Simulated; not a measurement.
# La2S2F2, PBE: a self-consistent calculation at fixed positions

Program: an electronic-structure code (development build), plane waves with its own PAW datasets. The cell is a slab in vacuum. It was generated, and needn't be a real material.

## Input

Lengths are in Å, energies in eV and positions fractional. Keys for the starting density, mixing and convergence are left out.

```yaml
crystal:
  lattice:
    - [8.168278, 0.0, 0.0]
    - [0.265674, 4.024521, 0.0]
    - [0.0, 0.0, 18.41609705]
  atoms:
    - { symbol: La, position: [0.205405, 0.239553, 0.42425405] }
    - { symbol: La, position: [0.736637, 0.740479, 0.4266259] }
    - { symbol: S, position: [0.503883, 0.253045, 0.50630723] }
    - { symbol: S, position: [0.163581, 0.771528, 0.54665364] }
    - { symbol: F, position: [0.888261, 0.252666, 0.47804383] }
    - { symbol: F, position: [0.769472, 0.755184, 0.57574595] }
kpoints:
  mp_grid: { grid: [3, 5, 1], shift: [0.5, 0.5, 0.0] }
magnetization:
  spin_polarized: false
scf:
  occupations: { method: fermi_dirac }
hamiltonian:
  pseudopotentials: { kind: paw }
  xc: pbe
basis:
  ecutwfc: 420
```

## Result

- Free energy: -15922.6459 eV per cell, -2653.7743 eV per atom (its zero depends on the PAW datasets)
- Energy extrapolated to zero smearing: -15922.5381 eV per cell
- Valence electrons: 48
- k-points at the start of the run: 8
- Spin: not polarised

Electrons near each atom are the smooth valence density's integral over a sphere (radii in Å: La 1.40, S 1.32, F 0.96). The spheres may overlap, only waves up to 11 Å⁻¹ are summed, and the values aren't ionic charges.

| Atom | Electrons |
|---|---|
| La 1 | 8.12 |
| La 2 | 8.04 |
| S 3 | 5.04 |
| S 4 | 4.93 |
| F 5 | 6.63 |
| F 6 | 6.51 |

Long-wave Fourier components of the smooth valence density, as the integral over the cell of the density times exp(-iG·r), in electrons:

| h k l | d, Å | Re | Im |
|---|---|---|---|
| 0 0 1 | 18.416 | -43.6 | -5.01 |
| 0 0 2 | 9.208 | 32.2 | 7.76 |
| 1 0 0 | 8.150 | 5.25 | 7.11 |
| 1 0 1 | 7.453 | -6.02 | -7.09 |
| 1 0 -1 | 7.453 | -3.39 | -5.93 |
| 0 0 3 | 6.139 | -18.1 | -7.69 |
| 1 0 2 | 6.103 | 5.38 | 5.84 |
| 1 0 -2 | 6.103 | 1.30 | 3.92 |
| 1 0 3 | 4.904 | -3.53 | -3.78 |
| 1 0 -3 | 4.904 | 0.09 | -1.46 |
| 0 0 4 | 4.604 | 5.42 | 5.86 |
| 2 0 0 | 4.075 | -13.8 | -0.11 |
| 0 1 0 | 4.024 | 0.55 | -0.11 |
| 1 0 4 | 4.009 | 0.92 | 1.66 |

This state isn't known to be the ground state.
